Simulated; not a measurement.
# GdSb, r2SCAN: a self-consistent calculation at fixed positions

Program: an electronic-structure code (development build), plane waves with its own PAW datasets. The cell is strained, with displaced atoms. It was generated, and needn't be a real material.

## Input

Lengths are in Å, energies in eV and positions fractional. Keys for the starting density, mixing and convergence are left out.

```yaml
crystal:
  lattice:
    - [0.028462, 3.06914, 3.11423]
    - [3.040082, 0.0259, 3.116792]
    - [3.086259, 3.117879, -0.020277]
  atoms:
    - { symbol: Gd, position: [0.946713, 0.013674, 0.062792] }
    - { symbol: Sb, position: [0.478905, 0.484471, 0.470746] }
kpoints:
  mp_grid: { grid: [5, 5, 5], shift: [0.5, 0.0, 0.0] }
magnetization:
  spin_polarized: false
scf:
  occupations: { method: fermi_dirac }
  lower_state_search: standard
hamiltonian:
  pseudopotentials: { kind: paw }
  xc: r2scan
basis:
  ecutwfc: 500
```

## Result

- Free energy: -15839.1986 eV per cell, -7919.5993 eV per atom (its zero depends on the PAW datasets)
- Energy extrapolated to zero smearing: -15839.1280 eV per cell
- Valence electrons: 33
- k-points at the start of the run: 63
- Spin: not polarised

Electrons near each atom are the smooth valence density's integral over a sphere (radii in Å: Gd 1.40, Sb 1.40). The spheres may overlap, only waves up to 11 Å⁻¹ are summed, and the values aren't ionic charges.

| Atom | Electrons |
|---|---|
| Gd 1 | 15.89 |
| Sb 2 | 13.39 |

Long-wave Fourier components of the smooth valence density, as the integral over the cell of the density times exp(-iG·r), in electrons:

| h k l | d, Å | Re | Im |
|---|---|---|---|
| 0 0 1 | 3.606 | 0.99 | -6.55 |
| 1 1 1 | 3.575 | 2.50 | -5.88 |
| 0 1 0 | 3.534 | 1.74 | -2.02 |
| 1 0 0 | 3.530 | 1.17 | 2.57 |
| 1 1 0 | 3.126 | 19.5 | 4.79 |
| 1 0 1 | 3.080 | 19.4 | 2.21 |
| 0 1 1 | 3.048 | 18.1 | -2.35 |
| 0 1 -1 | 2.202 | 13.7 | 1.75 |
| 1 1 2 | 2.193 | 11.8 | -0.26 |
| 1 0 -1 | 2.188 | 12.1 | 4.68 |
| 2 1 1 | 2.186 | 12.9 | 4.75 |
| 1 2 1 | 2.176 | 12.9 | 1.41 |
| 1 -1 0 | 2.141 | 12.9 | 3.20 |
| 1 1 -1 | 1.889 | -0.53 | 3.45 |

This state isn't known to be the ground state. Spin polarisation was switched off, and a magnetic state may lie much lower.
